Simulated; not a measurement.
# Sm2Tl2, PBE: a self-consistent calculation at fixed positions

Program: an electronic-structure code (development build), plane waves with its own PAW datasets. The cell matches entry 1539749 of the Crystallography Open Database, at 1.024 times its volume per atom.

## Input

Lengths are in Å, energies in eV and positions fractional. Keys for the starting density, mixing and convergence are left out.

```yaml
crystal:
  lattice:
    - [5.09663805, 0.0, 0.0]
    - [0.0, 5.09663805, 0.0]
    - [0.0, 0.0, 4.35587693]
  atoms:
    - { symbol: Sm, position: [0.5, 0.5, 0.0] }
    - { symbol: Tl, position: [0.0, 0.5, 0.5] }
    - { symbol: Tl, position: [0.5, 0.0, 0.5] }
    - { symbol: Sm, position: [0.0, 0.0, 0.0] }
kpoints:
  mp_grid: { grid: [4, 4, 4], shift: [0.0, 0.0, 0.5] }
magnetization:
  spin_polarized: true
scf:
  occupations: { method: gaussian, width: 0.134 }
hamiltonian:
  pseudopotentials: { kind: paw }
  xc: pbe
basis:
  ecutwfc: 420
```

## Result

- Free energy: -39378.7642 eV per cell, -9844.6910 eV per atom (its zero depends on the PAW datasets)
- Energy extrapolated to zero smearing: -39378.6802 eV per cell
- Valence electrons: 58
- k-points at the start of the run: 32 (the crystal's symmetry wasn't imposed)
- Spin: collinear
- Total spin moment of the cell: about 0.0 μB

Electrons near each atom are the smooth valence density's integral over a sphere (radii in Å: Sm 1.40, Tl 1.40). The spheres may overlap, only waves up to 11 Å⁻¹ are summed, and the values aren't ionic charges. The spin moments are the program's own, from other spheres that don't overlap.

| Atom | Electrons | Spin moment, μB |
|---|---|---|
| Sm 1 | 13.77 | -5.73 |
| Tl 2 | 11.39 | 0.00 |
| Tl 3 | 11.39 | 0.00 |
| Sm 4 | 13.77 | 5.73 |

Long-wave Fourier components of the smooth valence density, as its integral over the cell times exp(-iG·r), in electrons:

| h k l | d, Å | Re | Im |
|---|---|---|---|
| 0 0 1 | 4.356 | 4.23 | 0.00 |
| 1 1 0 | 3.604 | 3.79 | 0.00 |
| 1 -1 0 | 3.604 | 3.79 | 0.00 |
| 1 1 1 | 2.777 | 28.7 | 0.00 |
| 1 1 -1 | 2.777 | 28.7 | 0.00 |
| 1 -1 1 | 2.777 | 28.7 | 0.00 |
| 1 -1 -1 | 2.777 | 28.7 | 0.00 |
| 0 2 0 | 2.548 | 26.1 | 0.00 |
| 2 0 0 | 2.548 | 26.1 | 0.00 |
| 0 2 1 | 2.200 | 3.41 | 0.00 |
| 0 2 -1 | 2.200 | 3.41 | 0.00 |
| 2 0 1 | 2.200 | 3.41 | 0.00 |
| 2 0 -1 | 2.200 | 3.41 | 0.00 |
| 0 0 2 | 2.178 | 20.6 | 0.00 |

This state isn't known to be the ground state. An open f shell has many self-consistent states, and a run often ends in a higher one.
